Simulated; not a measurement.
# Hf4C4, PBE: a self-consistent calculation at fixed positions

Program: an electronic-structure code (development build), plane waves with its own PAW datasets. The cell is a known structure type with other elements put in, at an estimated volume, with no exact symmetry. It was generated, and needn't be a real material.

## Input

Lengths are in Å, energies in eV and positions fractional. Keys for the starting density, mixing and convergence are left out.

```yaml
crystal:
  lattice:
    - [-2.17195349, -0.06179842, 2.16788895]
    - [2.14003938, -4.48270563, 2.25957069]
    - [2.19853937, 4.41760877, 2.07087798]
  atoms:
    - { symbol: Hf, position: [0.003602, 0.010174, 0.022084] }
    - { symbol: Hf, position: [0.980159, 0.479378, 0.479338] }
    - { symbol: Hf, position: [0.548453, 0.000601, 0.493938] }
    - { symbol: Hf, position: [0.503732, 0.506008, 0.991485] }
    - { symbol: C, position: [0.00271, 0.252166, 0.756759] }
    - { symbol: C, position: [0.997648, 0.754299, 0.269324] }
    - { symbol: C, position: [0.4678, 0.239253, 0.23028] }
    - { symbol: C, position: [0.476778, 0.74528, 0.744243] }
kpoints:
  mp_grid: { grid: [6, 4, 4], shift: [0.0, 0.5, 0.0] }
magnetization:
  spin_polarized: false
scf:
  occupations: { method: fermi_dirac }
  lower_state_search: "off"
hamiltonian:
  pseudopotentials: { kind: paw }
  xc: pbe
basis:
  ecutwfc: 420
```

## Result

- Free energy: -63892.1741 eV per cell, -7986.5218 eV per atom (its zero depends on the PAW datasets)
- Energy extrapolated to zero smearing: -63892.1530 eV per cell
- Valence electrons: 120
- k-points at the start of the run: 48
- Spin: not polarised

Electrons near each atom are the smooth valence density's integral over a sphere (radii in Å: Hf 1.40, C 1.06). The spheres may overlap, only waves up to 11 Å⁻¹ are summed, and the values aren't ionic charges.

| Atom | Electrons |
|---|---|
| Hf 1 | 25.01 |
| Hf 2 | 24.87 |
| Hf 3 | 24.96 |
| Hf 4 | 24.85 |
| C 5 | 4.18 |
| C 6 | 4.25 |
| C 7 | 4.38 |
| C 8 | 4.05 |

Long-wave Fourier components of the smooth valence density, as its integral over the cell times exp(-iG·r), in electrons:

| h k l | d, Å | Re | Im |
|---|---|---|---|
| 0 1 0 | 5.097 | 0.35 | -3.54 |
| 0 0 1 | 4.998 | -0.01 | -5.54 |
| 0 1 -1 | 4.447 | 0.06 | 3.83 |
| 1 0 0 | 3.067 | 0.76 | 6.68 |
| 0 1 1 | 3.064 | -0.91 | -1.11 |
| 0 2 -1 | 2.691 | 0.11 | -3.31 |
| 1 1 0 | 2.652 | 0.91 | -1.53 |
| 0 1 -2 | 2.647 | 0.54 | 6.56 |
| 1 0 -1 | 2.643 | -1.28 | -2.26 |
| 1 -1 0 | 2.604 | 0.85 | 5.59 |
| 1 0 1 | 2.586 | -0.64 | -11.1 |
| 1 1 -1 | 2.573 | 53.1 | -5.20 |
| 0 2 0 | 2.549 | 53.2 | 0.47 |
| 0 0 2 | 2.499 | 52.0 | 2.54 |

This state isn't known to be the ground state.
